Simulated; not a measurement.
# Au4Be4, PBE: a self-consistent calculation at fixed positions

Program: an electronic-structure code (development build), plane waves with its own PAW datasets. The cell matches entry 1510595 of the Crystallography Open Database, at 1.006 times its volume per atom.

## Input

Lengths are in Å, energies in eV and positions fractional. Keys for the starting density, mixing and convergence are left out.

```yaml
crystal:
  lattice:
    - [4.676761, 0.0, 0.0]
    - [0.0, 4.676761, 0.0]
    - [0.0, 0.0, 4.676761]
  atoms:
    - { symbol: Au, position: [0.15, 0.15, 0.15] }
    - { symbol: Au, position: [0.35, 0.85, 0.65] }
    - { symbol: Au, position: [0.65, 0.35, 0.85] }
    - { symbol: Au, position: [0.85, 0.65, 0.35] }
    - { symbol: Be, position: [0.844, 0.844, 0.844] }
    - { symbol: Be, position: [0.656, 0.156, 0.344] }
    - { symbol: Be, position: [0.344, 0.656, 0.156] }
    - { symbol: Be, position: [0.156, 0.344, 0.656] }
kpoints:
  mp_grid: { grid: [4, 4, 4], shift: [0.5, 0.5, 0.5] }
magnetization:
  spin_polarized: false
scf:
  occupations: { method: fermi_dirac }
  lower_state_search: "off"
hamiltonian:
  pseudopotentials: { kind: paw }
  xc: pbe
basis:
  ecutwfc: 420
```

## Result

- Free energy: -52969.4885 eV per cell, -6621.1861 eV per atom (its zero depends on the PAW datasets)
- Energy extrapolated to zero smearing: -52969.4558 eV per cell
- Valence electrons: 84
- k-points at the start of the run: 4
- Spin: not polarised

Electrons near each atom are the smooth valence density's integral over a sphere (radii in Å: Au 1.40, Be 1.31). The spheres may overlap, only waves up to 11 Å⁻¹ are summed, and the values aren't ionic charges.

| Atom | Electrons |
|---|---|
| Au 1 | 18.08 |
| Au 2 | 18.08 |
| Au 3 | 18.08 |
| Au 4 | 18.08 |
| Be 5 | 2.02 |
| Be 6 | 2.02 |
| Be 7 | 2.02 |
| Be 8 | 2.02 |

Long-wave Fourier components of the smooth valence density, as its integral over the cell times exp(-iG·r), in electrons:

| h k l | d, Å | Re | Im |
|---|---|---|---|
| 0 1 1 | 3.307 | 0.00 | -22.8 |
| 0 1 -1 | 3.307 | 0.00 | -22.8 |
| 1 0 1 | 3.307 | 0.00 | -22.8 |
| 1 0 -1 | 3.307 | 0.00 | 22.8 |
| 1 1 0 | 3.307 | 0.00 | -22.8 |
| 1 -1 0 | 3.307 | 0.00 | -22.8 |
| 1 1 1 | 2.700 | 8.81 | 21.4 |
| 1 1 -1 | 2.700 | 8.81 | -21.4 |
| 1 -1 1 | 2.700 | 8.81 | -21.4 |
| 1 -1 -1 | 2.700 | 8.81 | 21.4 |
| 0 0 2 | 2.338 | -11.2 | 0.00 |
| 0 2 0 | 2.338 | -11.2 | 0.00 |
| 2 0 0 | 2.338 | -11.2 | 0.00 |
| 0 1 2 | 2.091 | 0.00 | -16.7 |

This state isn't known to be the ground state.
